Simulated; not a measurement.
# Ru4Te7, LDA: a self-consistent calculation at fixed positions

Program: an electronic-structure code (development build), plane waves with its own PAW datasets. The cell is a crystal's, with a point defect. It was generated, and needn't be a real material.

## Input

Lengths are in Å, energies in eV and positions fractional. Keys for the starting density, mixing and convergence are left out.

```yaml
crystal:
  lattice:
    - [6.347304, 0.03842, 0.030506]
    - [0.03842, 6.47542, 0.128044]
    - [0.030506, 0.128044, 6.432889]
  atoms:
    - { symbol: Ru, position: [0.022451, 0.988191, 0.974771] }
    - { symbol: Ru, position: [0.493465, 0.009123, 0.478515] }
    - { symbol: Ru, position: [0.506361, 0.494881, 0.005469] }
    - { symbol: Ru, position: [0.00336, 0.509806, 0.49045] }
    - { symbol: Te, position: [0.377171, 0.380415, 0.369128] }
    - { symbol: Te, position: [0.130634, 0.608772, 0.903477] }
    - { symbol: Te, position: [0.8814, 0.10042, 0.644085] }
    - { symbol: Te, position: [0.622105, 0.891595, 0.103561] }
    - { symbol: Te, position: [0.619182, 0.624111, 0.605893] }
    - { symbol: Te, position: [0.11493, 0.903214, 0.412055] }
    - { symbol: Te, position: [0.387924, 0.127387, 0.894361] }
kpoints:
  mp_grid: { grid: [3, 3, 3], shift: [0.5, 0.5, 0.0] }
magnetization:
  spin_polarized: false
scf:
  occupations: { method: gaussian, width: 0.0149 }
  lower_state_search: "off"
hamiltonian:
  pseudopotentials: { kind: paw }
  xc: lda
basis:
  ecutwfc: 420
```

## Result

- Free energy: -70820.8269 eV per cell, -6438.2570 eV per atom (its zero depends on the PAW datasets)
- Energy extrapolated to zero smearing: -70820.8269 eV per cell
- Valence electrons: 176
- k-points at the start of the run: 14
- Spin: not polarised

Electrons near each atom are the smooth valence density's integral over a sphere (radii in Å: Ru 1.40, Te 1.40). The spheres may overlap, only waves up to 11 Å⁻¹ are summed, and the values aren't ionic charges.

| Atom | Electrons |
|---|---|
| Ru 1 | 15.34 |
| Ru 2 | 15.27 |
| Ru 3 | 15.20 |
| Ru 4 | 15.04 |
| Te 5 | 14.31 |
| Te 6 | 14.08 |
| Te 7 | 14.42 |
| Te 8 | 14.30 |
| Te 9 | 14.21 |
| Te 10 | 14.34 |
| Te 11 | 14.36 |

Long-wave Fourier components of the smooth valence density, as its integral over the cell times exp(-iG·r), in electrons:

| h k l | d, Å | Re | Im |
|---|---|---|---|
| 0 1 0 | 6.471 | 12.3 | 8.32 |
| 0 0 1 | 6.429 | -7.52 | 9.13 |
| 1 0 0 | 6.347 | -10.7 | -11.9 |
| 0 1 1 | 4.654 | 8.16 | 2.74 |
| 1 1 0 | 4.558 | 0.23 | 14.9 |
| 1 0 1 | 4.537 | -15.1 | 4.59 |
| 1 -1 0 | 4.505 | 15.1 | -3.01 |
| 1 0 -1 | 4.496 | -1.31 | -17.2 |
| 0 1 -1 | 4.473 | 1.29 | 4.28 |
| 1 1 1 | 3.780 | 18.0 | 16.1 |
| 1 -1 -1 | 3.726 | 16.3 | 4.86 |
| 1 1 -1 | 3.659 | 3.44 | 4.23 |
| 1 -1 1 | 3.653 | 13.3 | -1.53 |
| 0 2 0 | 3.236 | 52.2 | -10.4 |

This state isn't known to be the ground state.
